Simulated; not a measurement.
# Ag2As2Se4, PBE: a self-consistent calculation at fixed positions

Program: an electronic-structure code (development build), plane waves with its own PAW datasets. The cell is a slab in vacuum. It was generated, and needn't be a real material.

## Input

Lengths are in Å, energies in eV and positions fractional. Keys for the starting density, mixing and convergence are left out.

```yaml
crystal:
  lattice:
    - [3.992804, 0.0, 0.0]
    - [1.758868, 6.840365, 0.0]
    - [0.0, 0.0, 18.345093]
  atoms:
    - { symbol: Ag, position: [0.876133, 0.613107, 0.162015] }
    - { symbol: Ag, position: [0.299547, 0.652376, 0.33622] }
    - { symbol: As, position: [0.209516, 0.028497, 0.075788] }
    - { symbol: As, position: [0.584399, 0.106753, 0.247957] }
    - { symbol: Se, position: [0.803425, 0.782642, 0.016939] }
    - { symbol: Se, position: [0.207838, 0.874756, 0.186994] }
    - { symbol: Se, position: [0.555345, 0.275598, 0.114941] }
    - { symbol: Se, position: [0.95137, 0.366419, 0.298692] }
kpoints:
  mp_grid: { grid: [5, 3, 1], shift: [0.5, 0.5, 0.0] }
magnetization:
  spin_polarized: false
scf:
  occupations: { method: fermi_dirac }
  lower_state_search: "off"
hamiltonian:
  pseudopotentials: { kind: paw }
  xc: pbe
basis:
  ecutwfc: 420
```

## Result

- Free energy: -46767.7949 eV per cell, -5845.9744 eV per atom (its zero depends on the PAW datasets)
- Energy extrapolated to zero smearing: -46767.7361 eV per cell
- Valence electrons: 132
- k-points at the start of the run: 8
- Spin: not polarised

Electrons near each atom are the smooth valence density's integral over a sphere (radii in Å: Ag 1.40, As 1.40, Se 1.40). The spheres may overlap, only waves up to 11 Å⁻¹ are summed, and the values aren't ionic charges.

| Atom | Electrons |
|---|---|
| Ag 1 | 17.91 |
| Ag 2 | 17.79 |
| As 3 | 13.86 |
| As 4 | 13.61 |
| Se 5 | 14.74 |
| Se 6 | 15.10 |
| Se 7 | 14.86 |
| Se 8 | 14.80 |

Long-wave Fourier components of the smooth valence density, as its integral over the cell times exp(-iG·r), in electrons:

| h k l | d, Å | Re | Im |
|---|---|---|---|
| 0 0 1 | 18.345 | 42.5 | -95.4 |
| 0 0 2 | 9.172 | -28.8 | -32.5 |
| 0 1 0 | 6.840 | 1.96 | 14.0 |
| 0 1 1 | 6.409 | 21.4 | 11.2 |
| 0 1 -1 | 6.409 | 15.0 | 3.10 |
| 0 0 3 | 6.115 | 5.12 | -4.54 |
| 0 1 2 | 5.484 | 8.58 | -9.82 |
| 0 1 -2 | 5.484 | 12.7 | 27.5 |
| 0 0 4 | 4.586 | -6.38 | -19.4 |
| 0 1 3 | 4.559 | -5.14 | 3.93 |
| 0 1 -3 | 4.559 | -10.5 | 7.58 |
| 1 0 0 | 3.867 | 6.59 | -1.09 |
| 0 1 4 | 3.809 | 3.12 | 4.92 |
| 0 1 -4 | 3.809 | 32.5 | -2.96 |

This state isn't known to be the ground state.
